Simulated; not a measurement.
# La3In, PBE with spin-orbit coupling: a self-consistent calculation at fixed positions

Program: an electronic-structure code (development build), plane waves with its own PAW datasets. The cell is strained, with displaced atoms. It was generated, and needn't be a real material.

## Input

Lengths are in Å, energies in eV and positions fractional. Keys for the starting density, mixing and convergence are left out.

```yaml
crystal:
  lattice:
    - [5.038359, 0.04927, 0.000164]
    - [0.04927, 5.030471, -0.022969]
    - [0.000164, -0.022969, 4.980554]
  atoms:
    - { symbol: La, position: [0.963531, 0.489332, 0.53497] }
    - { symbol: La, position: [0.481238, 0.98159, 0.490577] }
    - { symbol: La, position: [0.483001, 0.462442, 0.971124] }
    - { symbol: In, position: [0.015746, 0.984528, 0.042565] }
kpoints:
  mp_grid: { grid: [4, 4, 4], shift: [0.0, 0.5, 0.0] }
magnetization:
  noncollinear: true
  spin_orbit: true
scf:
  occupations: { method: fermi_dirac, width: 0.0559 }
hamiltonian:
  pseudopotentials: { kind: paw_fr }
  xc: pbe
basis:
  ecutwfc: 420
```

## Result

- Free energy: -24367.0058 eV per cell, -6091.7514 eV per atom (its zero depends on the PAW datasets)
- Energy extrapolated to zero smearing: -24366.9759 eV per cell
- Valence electrons: 46
- k-points at the start of the run: 32
- Spin: spinor wavefunctions, with every site's spin moment under 0.01 μB

Electrons near each atom are the smooth valence density's integral over a sphere (radii in Å: La 1.40, In 1.40). The spheres may overlap, only waves up to 11 Å⁻¹ are summed, and the values aren't ionic charges.

| Atom | Electrons |
|---|---|
| La 1 | 8.32 |
| La 2 | 8.32 |
| La 3 | 8.33 |
| In 4 | 11.51 |

Long-wave Fourier components of the smooth valence density, as its integral over the cell times exp(-iG·r), in electrons:

| h k l | d, Å | Re | Im |
|---|---|---|---|
| 1 0 0 | 5.038 | 2.98 | -1.03 |
| 0 1 0 | 5.030 | 3.27 | -0.35 |
| 0 0 1 | 4.980 | 2.83 | -0.28 |
| 1 1 0 | 3.595 | 3.64 | -1.00 |
| 0 1 -1 | 3.555 | 2.81 | 4.00 |
| 1 0 1 | 3.542 | 3.13 | -3.72 |
| 1 0 -1 | 3.541 | 3.98 | -0.06 |
| 1 -1 0 | 3.525 | 3.46 | -3.17 |
| 0 1 1 | 3.523 | 3.92 | -5.17 |
| 1 1 -1 | 2.924 | 17.8 | 5.05 |
| 1 1 1 | 2.906 | 17.6 | 1.29 |
| 1 -1 1 | 2.886 | 17.5 | -3.03 |
| 1 -1 -1 | 2.868 | 17.7 | 0.54 |
| 2 0 0 | 2.519 | 14.2 | 1.22 |

This state isn't known to be the ground state.
